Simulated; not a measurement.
# O6Ti2La2, PBE +U: a self-consistent calculation at fixed positions

Program: an electronic-structure code (development build), plane waves with its own PAW datasets. The cell matches entry 4124868 of the Crystallography Open Database, at 1.033 times its volume per atom.

## Input

Lengths are in Å, energies in eV and positions fractional. Keys for the starting density, mixing and convergence are left out.

```yaml
crystal:
  lattice:
    - [3.96243263, 0.0, 0.0]
    - [0.0, 3.96243263, 0.0]
    - [0.0, 0.0, 7.92486526]
  atoms:
    - { symbol: O, position: [0.5, 0.5, 0.0] }
    - { symbol: O, position: [0.5, 0.5, 0.5] }
    - { symbol: O, position: [0.0, 0.5, 0.25] }
    - { symbol: O, position: [0.0, 0.5, 0.75] }
    - { symbol: O, position: [0.5, 0.0, 0.25] }
    - { symbol: O, position: [0.5, 0.0, 0.75] }
    - { symbol: Ti, position: [0.5, 0.5, 0.25], spin: 1.0 }
    - { symbol: Ti, position: [0.5, 0.5, 0.75], spin: 1.0 }
    - { symbol: La, position: [0.0, 0.0, 0.0] }
    - { symbol: La, position: [0.0, 0.0, 0.5] }
kpoints:
  mp_grid: { grid: [5, 5, 3], shift: [0.5, 0.5, 0.0] }
magnetization:
  spin_polarized: true
scf:
  occupations: { method: fermi_dirac }
hamiltonian:
  pseudopotentials: { kind: paw }
  xc: pbe
  hubbard:
    projectors: all-electron-ortho-atomic
    sites: [{ species: Ti, l: d, u_eff: 1.35 }]
basis:
  ecutwfc: 420
```

## Result

- Free energy: -20918.5915 eV per cell, -2091.8592 eV per atom (its zero depends on the PAW datasets)
- Energy extrapolated to zero smearing: -20918.5314 eV per cell
- Valence electrons: 82
- k-points at the start of the run: 12
- Spin: collinear, with every site's spin moment under 0.01 μB

Electrons near each atom are the smooth valence density's integral over a sphere (radii in Å: O 0.95, Ti 1.40, La 1.40). The spheres may overlap, only waves up to 11 Å⁻¹ are summed, and the values aren't ionic charges.

| Atom | Electrons |
|---|---|
| O 1 | 5.73 |
| O 2 | 5.73 |
| O 3 | 5.73 |
| O 4 | 5.73 |
| O 5 | 5.73 |
| O 6 | 5.73 |
| Ti 7 | 11.99 |
| Ti 8 | 11.99 |
| La 9 | 8.12 |
| La 10 | 8.12 |

Long-wave Fourier components of the smooth valence density, as the integral over the cell of the density times exp(-iG·r), in electrons:

| h k l | d, Å | Re | Im |
|---|---|---|---|
| 0 0 2 | 3.962 | -16.0 | 0.00 |
| 0 1 0 | 3.962 | -16.0 | 0.00 |
| 1 0 0 | 3.962 | -16.0 | 0.00 |
| 0 1 2 | 2.802 | 12.2 | 0.00 |
| 0 1 -2 | 2.802 | 12.2 | 0.00 |
| 1 0 2 | 2.802 | 12.2 | 0.00 |
| 1 0 -2 | 2.802 | 12.2 | 0.00 |
| 1 1 0 | 2.802 | 12.2 | 0.00 |
| 1 -1 0 | 2.802 | 12.2 | 0.00 |
| 1 1 2 | 2.288 | 14.8 | 0.00 |
| 1 1 -2 | 2.288 | 14.8 | 0.00 |
| 1 -1 2 | 2.288 | 14.8 | 0.00 |
| 1 -1 -2 | 2.288 | 14.8 | 0.00 |
| 0 0 4 | 1.981 | 30.1 | 0.00 |

This state isn't known to be the ground state.
